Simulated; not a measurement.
# Cs2Br6Zn2, PBEsol: a self-consistent calculation at fixed positions

Program: an electronic-structure code (development build), plane waves with its own PAW datasets. The cell is a known structure type with other elements put in, then strained and with its atoms displaced. It was generated, and needn't be a real material.

## Input

Lengths are in Å, energies in eV and positions fractional. Keys for the starting density, mixing and convergence are left out.

```yaml
crystal:
  lattice:
    - [7.493521, 0.149793, 0.048517]
    - [-3.617036, 6.684428, 0.010241]
    - [0.041512, 0.034085, 6.563949]
  atoms:
    - { symbol: Cs, position: [0.658573, 0.341934, 0.216205] }
    - { symbol: Cs, position: [0.366133, 0.686958, 0.751446] }
    - { symbol: Br, position: [0.158743, 0.831288, 0.242828] }
    - { symbol: Br, position: [0.307393, 0.144999, 0.765237] }
    - { symbol: Br, position: [0.184425, 0.356002, 0.28192] }
    - { symbol: Br, position: [0.885046, 0.145434, 0.724472] }
    - { symbol: Br, position: [0.642491, 0.813762, 0.27882] }
    - { symbol: Br, position: [0.832625, 0.646045, 0.753885] }
    - { symbol: Zn, position: [0.958567, 0.998734, 0.003759] }
    - { symbol: Zn, position: [0.00123, 0.983551, 0.52741] }
kpoints:
  mp_grid: { grid: [3, 3, 3], shift: [0.5, 0.0, 0.0] }
magnetization:
  spin_polarized: false
scf:
  occupations: { method: fermi_dirac }
  lower_state_search: "off"
hamiltonian:
  pseudopotentials: { kind: paw }
  xc: pbesol
basis:
  ecutwfc: 420
```

## Result

- Free energy: -34163.2493 eV per cell, -3416.3249 eV per atom (its zero depends on the PAW datasets)
- Energy extrapolated to zero smearing: -34163.2493 eV per cell
- Valence electrons: 84
- k-points at the start of the run: 14
- Spin: not polarised

Electrons near each atom are the smooth valence density's integral over a sphere (radii in Å: Cs 1.40, Br 1.40, Zn 1.40). The spheres may overlap, only waves up to 11 Å⁻¹ are summed, and the values aren't ionic charges.

| Atom | Electrons |
|---|---|
| Cs 1 | 6.67 |
| Cs 2 | 6.67 |
| Br 3 | 6.00 |
| Br 4 | 6.09 |
| Br 5 | 6.02 |
| Br 6 | 6.24 |
| Br 7 | 6.01 |
| Br 8 | 6.05 |
| Zn 9 | 10.94 |
| Zn 10 | 11.18 |

Long-wave Fourier components of the smooth valence density, as its integral over the cell times exp(-iG·r), in electrons:

| h k l | d, Å | Re | Im |
|---|---|---|---|
| 0 1 0 | 6.755 | 20.4 | 3.16 |
| 1 0 0 | 6.661 | 20.1 | 0.96 |
| 0 0 1 | 6.563 | -0.55 | 1.77 |
| 1 -1 0 | 6.444 | 23.3 | 1.91 |
| 0 1 1 | 4.731 | -1.41 | 2.63 |
| 1 0 1 | 4.713 | -0.30 | 6.21 |
| 0 1 -1 | 4.684 | 0.69 | -5.32 |
| 1 0 -1 | 4.638 | -2.22 | -0.71 |
| 1 -1 1 | 4.612 | -2.61 | 2.64 |
| 1 -1 -1 | 4.584 | 0.13 | -3.69 |
| 1 1 0 | 3.928 | 19.0 | -0.51 |
| 1 -2 0 | 3.794 | 19.4 | 2.85 |
| 2 -1 0 | 3.744 | 18.9 | 3.08 |
| 1 1 1 | 3.393 | 4.58 | 2.47 |

This state isn't known to be the ground state.
